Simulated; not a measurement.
# CaIn, PBE: a self-consistent calculation at fixed positions

Program: an electronic-structure code (development build), plane waves with its own PAW datasets. The cell is a known structure type with other elements put in, at an estimated volume. It was generated, and needn't be a real material.

## Input

Lengths are in Å, energies in eV and positions fractional. Keys for the starting density, mixing and convergence are left out.

```yaml
crystal:
  lattice:
    - [0.0, 3.032149, 3.032149]
    - [3.032149, 0.0, 3.032149]
    - [3.032149, 3.032149, 0.0]
  atoms:
    - { symbol: Ca, position: [0.0, 0.0, 0.0] }
    - { symbol: In, position: [0.5, 0.5, 0.5] }
kpoints:
  mp_grid: { grid: [5, 5, 5], shift: [0.0, 0.0, 0.0] }
magnetization:
  spin_polarized: false
scf:
  occupations: { method: methfessel_paxton, width: 0.1934 }
  lower_state_search: "off"
hamiltonian:
  pseudopotentials: { kind: paw }
  xc: pbe
basis:
  ecutwfc: 420
```

## Result

- Free energy: -7414.6455 eV per cell, -3707.3228 eV per atom (its zero depends on the PAW datasets)
- Energy extrapolated to zero smearing: -7414.6419 eV per cell
- Valence electrons: 23
- k-points at the start of the run: 10
- Spin: not polarised

Electrons near each atom are the smooth valence density's integral over a sphere (radii in Å: Ca 1.40, In 1.40). The spheres may overlap, only waves up to 11 Å⁻¹ are summed, and the values aren't ionic charges.

| Atom | Electrons |
|---|---|
| Ca 1 | 8.53 |
| In 2 | 11.54 |

Long-wave Fourier components of the smooth valence density, as its integral over the cell times exp(-iG·r), in electrons:

| h k l | d, Å | Re | Im |
|---|---|---|---|
| 0 0 1 | 3.501 | -2.24 | 0.00 |
| 0 1 0 | 3.501 | -2.24 | 0.00 |
| 1 0 0 | 3.501 | -2.24 | 0.00 |
| 1 1 1 | 3.501 | -2.24 | 0.00 |
| 0 1 1 | 3.032 | 13.2 | 0.00 |
| 1 0 1 | 3.032 | 13.2 | 0.00 |
| 1 1 0 | 3.032 | 13.2 | 0.00 |
| 0 1 -1 | 2.144 | 9.21 | 0.00 |
| 1 0 -1 | 2.144 | 9.21 | 0.00 |
| 1 1 2 | 2.144 | 9.21 | 0.00 |
| 1 2 1 | 2.144 | 9.21 | 0.00 |
| 1 -1 0 | 2.144 | 9.21 | 0.00 |
| 2 1 1 | 2.144 | 9.21 | 0.00 |
| 0 1 2 | 1.829 | -0.97 | 0.00 |

This state isn't known to be the ground state.
